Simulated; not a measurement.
# GaLiMn2N, a composed functional: a self-consistent calculation at fixed positions

Program: an electronic-structure code (development build), plane waves with its own PAW datasets. The cell is a crystal's, with a point defect. It was generated, and needn't be a real material.

## Input

Lengths are in Å, energies in eV and positions fractional. Keys for the starting density, mixing and convergence are left out.

```yaml
crystal:
  lattice:
    - [3.828159, -0.022231, -0.031252]
    - [-0.022231, 3.810484, 0.008696]
    - [-0.031252, 0.008696, 3.83736]
  atoms:
    - { symbol: Ga, position: [0.002061, 0.00477, 0.931042] }
    - { symbol: Li, position: [0.972444, 0.504393, 0.534623] }
    - { symbol: Mn, position: [0.542699, 0.044831, 0.516551], spin: 4.5 }
    - { symbol: Mn, position: [0.449941, 0.485432, 0.962428], spin: -4.5 }
    - { symbol: "N", position: [0.448809, 0.514427, 0.458047] }
kpoints:
  mp_grid: { grid: [5, 5, 5], shift: [0, 0, 0] }
magnetization:
  spin_polarized: true
scf:
  occupations: { method: gaussian, width: 0.0666 }
hamiltonian:
  pseudopotentials: { kind: paw }
  xc:
    exchange: pbe
    correlation: pbe
    exx: { coeff: 0.228, omega: 0.148 }
basis:
  ecutwfc: 420
```

## Result

- Free energy: -12168.4135 eV per cell, -2433.6827 eV per atom (its zero depends on the PAW datasets)
- Energy extrapolated to zero smearing: -12168.4128 eV per cell
- Valence electrons: 51
- k-points at the start of the run: 63
- Spin: collinear
- Total spin moment of the cell: about 0.2 μB

Electrons near each atom are the smooth valence density's integral over a sphere (radii in Å: Ga 1.40, Li 1.40, Mn 1.40, N 1.02). The spheres may overlap, only waves up to 11 Å⁻¹ are summed, and the values aren't ionic charges. The spin moments are the program's own, from other spheres that don't overlap.

| Atom | Electrons | Spin moment, μB |
|---|---|---|
| Ga 1 | 12.34 | 0.02 |
| Li 2 | 3.98 | 0.01 |
| Mn 3 | 15.02 | 3.03 |
| Mn 4 | 15.03 | -3.01 |
| N 5 | 5.16 | -0.02 |

Long-wave Fourier components of the smooth valence density, as its integral over the cell times exp(-iG·r), in electrons:

| h k l | d, Å | Re | Im |
|---|---|---|---|
| 0 0 1 | 3.837 | 3.08 | 7.77 |
| 1 0 0 | 3.828 | -13.9 | -1.54 |
| 0 1 0 | 3.810 | 3.66 | -4.26 |
| 1 0 -1 | 2.732 | 9.13 | -6.60 |
| 1 -1 0 | 2.716 | 9.41 | 3.09 |
| 0 1 1 | 2.710 | -5.37 | 4.05 |
| 0 1 -1 | 2.698 | -6.71 | -1.51 |
| 1 0 1 | 2.688 | 9.31 | -3.28 |
| 1 1 0 | 2.685 | 10.4 | 9.01 |
| 1 -1 -1 | 2.232 | 22.4 | -1.91 |
| 1 1 -1 | 2.208 | 21.2 | -4.97 |
| 1 -1 1 | 2.202 | 21.9 | 4.59 |
| 1 1 1 | 2.191 | 19.2 | 1.46 |
| 0 0 2 | 1.919 | 20.8 | 7.32 |

This state isn't known to be the ground state.
